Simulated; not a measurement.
# Y2Ir4, r2SCAN: a self-consistent calculation at fixed positions

Program: an electronic-structure code (development build), plane waves with its own PAW datasets. The cell matches entry 1523499 of the Crystallography Open Database, at 1.010 times its volume per atom.

## Input

Lengths are in Å, energies in eV and positions fractional. Keys for the starting density, mixing and convergence are left out.

```yaml
crystal:
  lattice:
    - [0.0, 3.77513942, 3.77513942]
    - [3.77513942, 0.0, 3.77513942]
    - [3.77513942, 3.77513942, 0.0]
  atoms:
    - { symbol: "Y", position: [0.0, 0.0, 0.0] }
    - { symbol: "Y", position: [0.25, 0.25, 0.25] }
    - { symbol: Ir, position: [0.625, 0.625, 0.625] }
    - { symbol: Ir, position: [0.125, 0.625, 0.625] }
    - { symbol: Ir, position: [0.625, 0.625, 0.125] }
    - { symbol: Ir, position: [0.625, 0.125, 0.625] }
kpoints:
  mp_grid: { grid: [4, 4, 4], shift: [0.0, 0.0, 0.0] }
magnetization:
  spin_polarized: false
scf:
  occupations: { method: fermi_dirac, width: 0.0451 }
  lower_state_search: "off"
hamiltonian:
  pseudopotentials: { kind: paw }
  xc: r2scan
basis:
  ecutwfc: 500
```

## Result

- Free energy: -55519.6041 eV per cell, -9253.2674 eV per atom (its zero depends on the PAW datasets)
- Energy extrapolated to zero smearing: -55519.5878 eV per cell
- Valence electrons: 90
- k-points at the start of the run: 8
- Spin: not polarised

Electrons near each atom are the smooth valence density's integral over a sphere (radii in Å: Y 1.40, Ir 1.40). The spheres may overlap, only waves up to 11 Å⁻¹ are summed, and the values aren't ionic charges.

| Atom | Electrons |
|---|---|
| Y 1 | 8.92 |
| Y 2 | 8.92 |
| Ir 3 | 16.17 |
| Ir 4 | 16.17 |
| Ir 5 | 16.17 |
| Ir 6 | 16.17 |

Long-wave Fourier components of the smooth valence density, as its integral over the cell times exp(-iG·r), in electrons:

| h k l | d, Å | Re | Im |
|---|---|---|---|
| 0 0 1 | 4.359 | -11.1 | 11.1 |
| 0 1 0 | 4.359 | -11.1 | 11.1 |
| 1 0 0 | 4.359 | -11.1 | 11.1 |
| 1 1 1 | 4.359 | -11.1 | -11.1 |
| 0 1 -1 | 2.669 | 8.85 | 0.00 |
| 1 0 -1 | 2.669 | 8.85 | 0.00 |
| 1 1 2 | 2.669 | 8.85 | 0.00 |
| 1 2 1 | 2.669 | 8.85 | 0.00 |
| 1 -1 0 | 2.669 | 8.85 | 0.00 |
| 2 1 1 | 2.669 | 8.85 | 0.00 |
| 0 1 2 | 2.276 | 13.6 | 13.6 |
| 0 2 1 | 2.276 | 13.6 | 13.6 |
| 1 0 2 | 2.276 | 13.6 | 13.6 |
| 1 1 -1 | 2.276 | 13.6 | -13.6 |

This state isn't known to be the ground state.
